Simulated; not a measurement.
# CeB6, PBE: a self-consistent calculation at fixed positions

Program: an electronic-structure code (development build), plane waves with its own PAW datasets. The cell is strained, with displaced atoms. It was generated, and needn't be a real material.

## Input

Lengths are in Å, energies in eV and positions fractional. Keys for the starting density, mixing and convergence are left out.

```yaml
crystal:
  lattice:
    - [4.081639, -0.007012, -0.007742]
    - [-0.007012, 4.056284, -0.01182]
    - [-0.007742, -0.01182, 4.059179]
  atoms:
    - { symbol: Ce, position: [0.967382, 0.015814, 0.964132] }
    - { symbol: B, position: [0.498706, 0.523841, 0.246915] }
    - { symbol: B, position: [0.514704, 0.500489, 0.805189] }
    - { symbol: B, position: [0.157518, 0.521582, 0.521375] }
    - { symbol: B, position: [0.833832, 0.50698, 0.511221] }
    - { symbol: B, position: [0.510856, 0.219718, 0.511005] }
    - { symbol: B, position: [0.468667, 0.772962, 0.513255] }
kpoints:
  mp_grid: { grid: [5, 5, 5], shift: [0.0, 0.0, 0.5] }
magnetization:
  spin_polarized: false
scf:
  occupations: { method: fermi_dirac }
  lower_state_search: "off"
hamiltonian:
  pseudopotentials: { kind: paw }
  xc: pbe
basis:
  ecutwfc: 420
```

## Result

- Free energy: -7511.2698 eV per cell, -1073.0385 eV per atom (its zero depends on the PAW datasets)
- Energy extrapolated to zero smearing: -7511.1886 eV per cell
- Valence electrons: 30
- k-points at the start of the run: 63
- Spin: not polarised

Electrons near each atom are the smooth valence density's integral over a sphere (radii in Å: Ce 1.40, B 1.15). The spheres may overlap, only waves up to 11 Å⁻¹ are summed, and the values aren't ionic charges.

| Atom | Electrons |
|---|---|
| Ce 1 | 9.34 |
| B 2 | 3.87 |
| B 3 | 3.64 |
| B 4 | 3.97 |
| B 5 | 4.00 |
| B 6 | 3.61 |
| B 7 | 3.94 |

Long-wave Fourier components of the smooth valence density, as the integral over the cell of the density times exp(-iG·r), in electrons:

| h k l | d, Å | Re | Im |
|---|---|---|---|
| 1 0 0 | 4.082 | 0.83 | 1.40 |
| 0 0 1 | 4.059 | -0.65 | 2.16 |
| 0 1 0 | 4.056 | -0.54 | 0.02 |
| 1 0 -1 | 2.884 | 5.00 | 0.01 |
| 1 -1 0 | 2.882 | 4.33 | 1.18 |
| 0 1 -1 | 2.878 | 5.61 | -1.51 |
| 1 0 1 | 2.873 | 4.47 | 2.05 |
| 1 1 0 | 2.872 | 5.41 | 0.17 |
| 0 1 1 | 2.861 | 6.05 | 0.11 |
| 1 1 -1 | 2.352 | 4.11 | -0.20 |
| 1 -1 1 | 2.352 | 4.53 | 1.21 |
| 1 -1 -1 | 2.348 | 4.47 | 0.55 |
| 1 1 1 | 2.337 | 3.70 | 0.65 |
| 2 0 0 | 2.041 | 3.56 | 0.68 |

This state isn't known to be the ground state. Spin polarisation was switched off, and a magnetic state may lie much lower.
